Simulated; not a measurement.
# Cd2Se2, r2SCAN: a self-consistent calculation at fixed positions

Program: an electronic-structure code (development build), plane waves with its own PAW datasets. The cell matches entry 9016056 of the Crystallography Open Database, at 0.998 times its volume per atom.

## Input

Lengths are in Å, energies in eV and positions fractional. Keys for the starting density, mixing and convergence are left out.

```yaml
crystal:
  lattice:
    - [4.29634019, 0.0, 0.0]
    - [-2.1481701, 3.72073654, 0.0]
    - [0.0, 0.0, 7.00566288]
  atoms:
    - { symbol: Cd, position: [0.33333, 0.66667, 0.0] }
    - { symbol: Cd, position: [0.66666, 0.33333, 0.5] }
    - { symbol: Se, position: [0.33333, 0.66667, 0.37679] }
    - { symbol: Se, position: [0.66666, 0.33333, 0.87679] }
kpoints:
  mp_grid: { grid: [5, 5, 3], shift: [0.0, 0.0, 0.5] }
magnetization:
  spin_polarized: false
scf:
  occupations: { method: gaussian, width: 0.0485 }
  lower_state_search: "off"
hamiltonian:
  pseudopotentials: { kind: paw }
  xc: r2scan
basis:
  ecutwfc: 500
```

## Result

- Free energy: -27495.6485 eV per cell, -6873.9121 eV per atom (its zero depends on the PAW datasets)
- Energy extrapolated to zero smearing: -27495.6485 eV per cell
- Valence electrons: 72
- k-points at the start of the run: 10
- Spin: not polarised

Electrons near each atom are the smooth valence density's integral over a sphere (radii in Å: Cd 1.40, Se 1.40). The spheres may overlap, only waves up to 11 Å⁻¹ are summed, and the values aren't ionic charges.

| Atom | Electrons |
|---|---|
| Cd 1 | 18.75 |
| Cd 2 | 18.75 |
| Se 3 | 15.16 |
| Se 4 | 15.16 |

Long-wave Fourier components of the smooth valence density, as its integral over the cell times exp(-iG·r), in electrons:

| h k l | d, Å | Re | Im |
|---|---|---|---|
| 0 1 0 | 3.721 | -27.5 | 0.00 |
| 1 0 0 | 3.721 | -27.5 | 0.00 |
| 1 -1 0 | 3.721 | -27.5 | 0.00 |
| 0 0 2 | 3.503 | 30.0 | 24.0 |
| 0 1 1 | 3.286 | 14.0 | 10.3 |
| 0 1 -1 | 3.286 | -14.0 | 10.3 |
| 1 0 1 | 3.286 | -14.0 | -10.3 |
| 1 0 -1 | 3.286 | 14.0 | -10.3 |
| 1 -1 1 | 3.286 | 14.0 | 10.3 |
| 1 -1 -1 | 3.286 | -14.0 | 10.3 |
| 0 1 2 | 2.550 | -12.2 | -9.67 |
| 0 1 -2 | 2.550 | -12.2 | 9.67 |
| 1 0 2 | 2.550 | -12.2 | -9.67 |
| 1 0 -2 | 2.550 | -12.2 | 9.67 |

This state isn't known to be the ground state.
